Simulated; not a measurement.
# P4W2, r2SCAN: a self-consistent calculation at fixed positions

Program: an electronic-structure code (development build), plane waves with its own PAW datasets. The cell matches entry 1537276 of the Crystallography Open Database, at 1.002 times its volume per atom.

## Input

Lengths are in Å, energies in eV and positions fractional. Keys for the starting density, mixing and convergence are left out.

```yaml
crystal:
  lattice:
    - [0.0, 3.169987, 0.0]
    - [4.252665, -1.584993, 0.0]
    - [-0.589029, 1.584993, -6.51067]
  atoms:
    - { symbol: P, position: [0.138, 0.2519, 0.9759] }
    - { symbol: P, position: [0.862, 0.7481, 0.0241] }
    - { symbol: P, position: [0.5988, 0.8008, 0.6032] }
    - { symbol: P, position: [0.4012, 0.1992, 0.3968] }
    - { symbol: W, position: [0.8418, 0.3901, 0.7065] }
    - { symbol: W, position: [0.1582, 0.6099, 0.2935] }
kpoints:
  mp_grid: { grid: [6, 4, 3], shift: [0.0, 0.0, 0.0] }
magnetization:
  spin_polarized: false
scf:
  occupations: { method: tetrahedron }
  lower_state_search: "off"
hamiltonian:
  pseudopotentials: { kind: paw }
  xc: r2scan
basis:
  ecutwfc: 500
```

## Result

- Free energy: -23833.5438 eV per cell, -3972.2573 eV per atom (its zero depends on the PAW datasets)
- Valence electrons: 48
- k-points at the start of the run: 38
- Spin: not polarised

Electrons near each atom are the smooth valence density's integral over a sphere (radii in Å: P 1.39, W 1.40). The spheres may overlap, only waves up to 11 Å⁻¹ are summed, and the values aren't ionic charges.

| Atom | Electrons |
|---|---|
| P 1 | 5.03 |
| P 2 | 5.03 |
| P 3 | 4.91 |
| P 4 | 4.91 |
| W 5 | 12.80 |
| W 6 | 12.80 |

Long-wave Fourier components of the smooth valence density, as its integral over the cell times exp(-iG·r), in electrons:

| h k l | d, Å | Re | Im |
|---|---|---|---|
| 0 0 1 | 6.511 | -4.97 | 0.00 |
| 0 1 0 | 4.235 | -13.5 | 0.00 |
| 0 1 -1 | 3.706 | -6.49 | 0.00 |
| 0 1 1 | 3.413 | 10.7 | 0.00 |
| 0 0 2 | 3.255 | -8.78 | 0.00 |
| 1 0 0 | 2.915 | 7.29 | 0.00 |
| 1 -1 1 | 2.915 | 7.29 | 0.00 |
| 1 0 1 | 2.875 | -10.1 | 0.00 |
| 1 -1 0 | 2.875 | -10.1 | 0.00 |
| 0 1 -2 | 2.701 | 9.62 | 0.00 |
| 1 0 -1 | 2.487 | 10.9 | 0.00 |
| 1 -1 2 | 2.487 | 10.8 | 0.00 |
| 0 1 2 | 2.475 | 6.46 | 0.00 |
| 1 0 2 | 2.415 | 1.81 | 0.00 |

This state isn't known to be the ground state.
